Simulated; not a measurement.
# Bi4Se4, a composed functional: a self-consistent calculation at fixed positions

Program: an electronic-structure code (development build), plane waves with its own PAW datasets. The cell is disordered. It was generated, and needn't be a real material.

## Input

Lengths are in Å, energies in eV and positions fractional. Keys for the starting density, mixing and convergence are left out.

```yaml
crystal:
  lattice:
    - [6.748193, 0.429436, -0.010967]
    - [-0.518086, 6.036071, -0.987883]
    - [0.726385, 0.569065, 5.830148]
  atoms:
    - { symbol: Bi, position: [0.809722, 0.71802, 0.277811] }
    - { symbol: Bi, position: [0.563307, 0.381451, 0.946228] }
    - { symbol: Bi, position: [0.530706, 0.153622, 0.436159] }
    - { symbol: Bi, position: [0.286465, 0.688457, 0.345899] }
    - { symbol: Se, position: [0.140007, 0.348207, 0.721314] }
    - { symbol: Se, position: [0.96263, 0.198033, 0.167907] }
    - { symbol: Se, position: [0.139599, 0.82137, 0.864033] }
    - { symbol: Se, position: [0.60497, 0.874247, 0.845582] }
kpoints:
  mp_grid: { grid: [3, 3, 3], shift: [0.0, 0.0, 0.5] }
magnetization:
  spin_polarized: false
scf:
  occupations: { method: fermi_dirac, width: 0.0481 }
  lower_state_search: "off"
hamiltonian:
  pseudopotentials: { kind: paw }
  xc: { exchange: r2scan, correlation: pbe }
basis:
  ecutwfc: 500
```

## Result

- Free energy: -71544.9135 eV per cell, -8943.1142 eV per atom (its zero depends on the PAW datasets)
- Energy extrapolated to zero smearing: -71544.8940 eV per cell
- Valence electrons: 124
- k-points at the start of the run: 14
- Spin: not polarised

Electrons near each atom are the smooth valence density's integral over a sphere (radii in Å: Bi 1.40, Se 1.40). The spheres may overlap, only waves up to 11 Å⁻¹ are summed, and the values aren't ionic charges.

| Atom | Electrons |
|---|---|
| Bi 1 | 12.63 |
| Bi 2 | 12.62 |
| Bi 3 | 12.68 |
| Bi 4 | 12.64 |
| Se 5 | 14.75 |
| Se 6 | 14.78 |
| Se 7 | 14.71 |
| Se 8 | 14.84 |

Long-wave Fourier components of the smooth valence density, as its integral over the cell times exp(-iG·r), in electrons:

| h k l | d, Å | Re | Im |
|---|---|---|---|
| 1 0 0 | 6.706 | -1.22 | -3.28 |
| 0 1 0 | 6.121 | 3.46 | 2.84 |
| 0 0 1 | 5.839 | 13.1 | 1.27 |
| 1 0 1 | 4.708 | 20.1 | 1.45 |
| 1 -1 0 | 4.548 | -5.49 | 10.1 |
| 1 1 0 | 4.494 | -0.64 | 6.47 |
| 0 1 -1 | 4.387 | 1.57 | 1.45 |
| 1 0 -1 | 4.152 | -8.51 | 13.2 |
| 0 1 1 | 4.080 | 2.29 | 3.95 |
| 1 -1 1 | 3.858 | 6.09 | -1.20 |
| 1 1 1 | 3.616 | 10.4 | -22.5 |
| 1 1 -1 | 3.509 | 17.9 | 2.98 |
| 1 -1 -1 | 3.368 | 10.8 | -0.25 |
| 2 0 0 | 3.353 | 9.05 | -28.5 |

This state isn't known to be the ground state.
